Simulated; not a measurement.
# TiCs2Cl6, LDA: a self-consistent calculation at fixed positions

Program: an electronic-structure code (development build), plane waves with its own PAW datasets. The cell matches entry 1010194 of the Crystallography Open Database, at 0.966 times its volume per atom.

## Input

Lengths are in Å, energies in eV and positions fractional. Keys for the starting density, mixing and convergence are left out.

```yaml
crystal:
  lattice:
    - [0.0, 5.05108836, 5.05108836]
    - [5.05108836, 0.0, 5.05108836]
    - [5.05108836, 5.05108836, 0.0]
  atoms:
    - { symbol: Ti, position: [0.0, 0.0, 0.0] }
    - { symbol: Cs, position: [0.25, 0.25, 0.25] }
    - { symbol: Cs, position: [0.75, 0.75, 0.75] }
    - { symbol: Cl, position: [0.77, 0.23, 0.23] }
    - { symbol: Cl, position: [0.23, 0.77, 0.23] }
    - { symbol: Cl, position: [0.23, 0.77, 0.77] }
    - { symbol: Cl, position: [0.77, 0.23, 0.77] }
    - { symbol: Cl, position: [0.23, 0.23, 0.77] }
    - { symbol: Cl, position: [0.77, 0.77, 0.23] }
kpoints:
  mp_grid: { grid: [3, 3, 3], shift: [0.0, 0.0, 0.0] }
magnetization:
  spin_polarized: false
scf:
  occupations: { method: fermi_dirac }
  lower_state_search: "off"
hamiltonian:
  pseudopotentials: { kind: paw }
  xc: lda
basis:
  ecutwfc: 420
```

## Result

- Free energy: -19741.3803 eV per cell, -2193.4867 eV per atom (its zero depends on the PAW datasets)
- Energy extrapolated to zero smearing: -19741.3803 eV per cell
- Valence electrons: 72
- k-points at the start of the run: 4
- Spin: not polarised

Electrons near each atom are the smooth valence density's integral over a sphere (radii in Å: Ti 1.40, Cs 1.40, Cl 1.28). The spheres may overlap, only waves up to 11 Å⁻¹ are summed, and the values aren't ionic charges.

| Atom | Electrons |
|---|---|
| Ti 1 | 11.22 |
| Cs 2 | 6.67 |
| Cs 3 | 6.67 |
| Cl 4 | 6.21 |
| Cl 5 | 6.21 |
| Cl 6 | 6.21 |
| Cl 7 | 6.21 |
| Cl 8 | 6.21 |
| Cl 9 | 6.21 |

Long-wave Fourier components of the smooth valence density, as its integral over the cell times exp(-iG·r), in electrons:

| h k l | d, Å | Re | Im |
|---|---|---|---|
| 0 0 1 | 5.832 | 14.5 | 0.00 |
| 0 1 0 | 5.832 | 14.5 | 0.00 |
| 1 0 0 | 5.832 | 14.5 | 0.00 |
| 1 1 1 | 5.832 | 14.5 | 0.00 |
| 0 1 1 | 5.051 | 9.30 | 0.00 |
| 1 0 1 | 5.051 | 9.30 | 0.00 |
| 1 1 0 | 5.051 | 9.30 | 0.00 |
| 0 1 -1 | 3.572 | 8.02 | 0.00 |
| 1 0 -1 | 3.572 | 8.02 | 0.00 |
| 1 1 2 | 3.572 | 8.02 | 0.00 |
| 1 2 1 | 3.572 | 8.02 | 0.00 |
| 1 -1 0 | 3.572 | 8.02 | 0.00 |
| 2 1 1 | 3.572 | 8.02 | 0.00 |
| 0 1 2 | 3.046 | 6.34 | 0.00 |

This state isn't known to be the ground state.
